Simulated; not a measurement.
# Sb2Cs2S4, PBE: a self-consistent calculation at fixed positions

Program: an electronic-structure code (development build), plane waves with its own PAW datasets. The cell is a known structure type with other elements put in, then strained and with its atoms displaced. It was generated, and needn't be a real material.

## Input

Lengths are in Å, energies in eV and positions fractional. Keys for the starting density, mixing and convergence are left out.

```yaml
crystal:
  lattice:
    - [3.829349, 6.28975, 0.003308]
    - [3.830492, -6.290445, -0.000953]
    - [2.37756, -0.002112, -5.602134]
  atoms:
    - { symbol: Sb, position: [0.993963, 0.997777, 0.752556] }
    - { symbol: Sb, position: [0.004452, 0.98847, 0.253968] }
    - { symbol: Cs, position: [0.359512, 0.653303, 0.743732] }
    - { symbol: Cs, position: [0.643232, 0.353517, 0.250955] }
    - { symbol: S, position: [0.282309, 0.065389, 0.912621] }
    - { symbol: S, position: [0.917835, 0.734164, 0.586431] }
    - { symbol: S, position: [0.732814, 0.907971, 0.094687] }
    - { symbol: S, position: [0.081746, 0.269749, 0.401635] }
kpoints:
  mp_grid: { grid: [3, 3, 3], shift: [0.0, 0.0, 0.5] }
magnetization:
  spin_polarized: false
scf:
  occupations: { method: fermi_dirac }
  lower_state_search: "off"
hamiltonian:
  pseudopotentials: { kind: paw }
  xc: pbe
basis:
  ecutwfc: 420
```

## Result

- Free energy: -27917.3459 eV per cell, -3489.6682 eV per atom (its zero depends on the PAW datasets)
- Energy extrapolated to zero smearing: -27917.3164 eV per cell
- Valence electrons: 72
- k-points at the start of the run: 14
- Spin: not polarised

Electrons near each atom are the smooth valence density's integral over a sphere (radii in Å: Sb 1.40, Cs 1.40, S 1.32). The spheres may overlap, only waves up to 11 Å⁻¹ are summed, and the values aren't ionic charges.

| Atom | Electrons |
|---|---|
| Sb 1 | 13.64 |
| Sb 2 | 13.73 |
| Cs 3 | 6.68 |
| Cs 4 | 6.68 |
| S 5 | 5.47 |
| S 6 | 5.69 |
| S 7 | 5.62 |
| S 8 | 5.55 |

Long-wave Fourier components of the smooth valence density, as the integral over the cell of the density times exp(-iG·r), in electrons:

| h k l | d, Å | Re | Im |
|---|---|---|---|
| 1 -1 0 | 6.290 | 29.5 | -1.40 |
| 1 0 0 | 6.152 | 24.4 | 0.22 |
| 0 1 0 | 6.151 | 25.5 | 1.98 |
| 0 0 1 | 5.603 | -0.31 | -0.49 |
| 0 1 1 | 5.096 | -3.60 | 0.57 |
| 1 0 1 | 5.094 | 2.83 | -0.57 |
| 1 -1 -1 | 4.185 | 2.16 | 0.28 |
| 1 -1 1 | 4.182 | -3.07 | -1.13 |
| 1 1 1 | 3.707 | -0.16 | -0.01 |
| 2 -1 0 | 3.604 | 26.3 | 0.69 |
| 1 -2 0 | 3.604 | 26.0 | -2.65 |
| 1 0 -1 | 3.580 | -13.4 | 0.40 |
| 0 1 -1 | 3.579 | 13.7 | -0.17 |
| 1 1 0 | 3.526 | 19.7 | 0.58 |

This state isn't known to be the ground state.
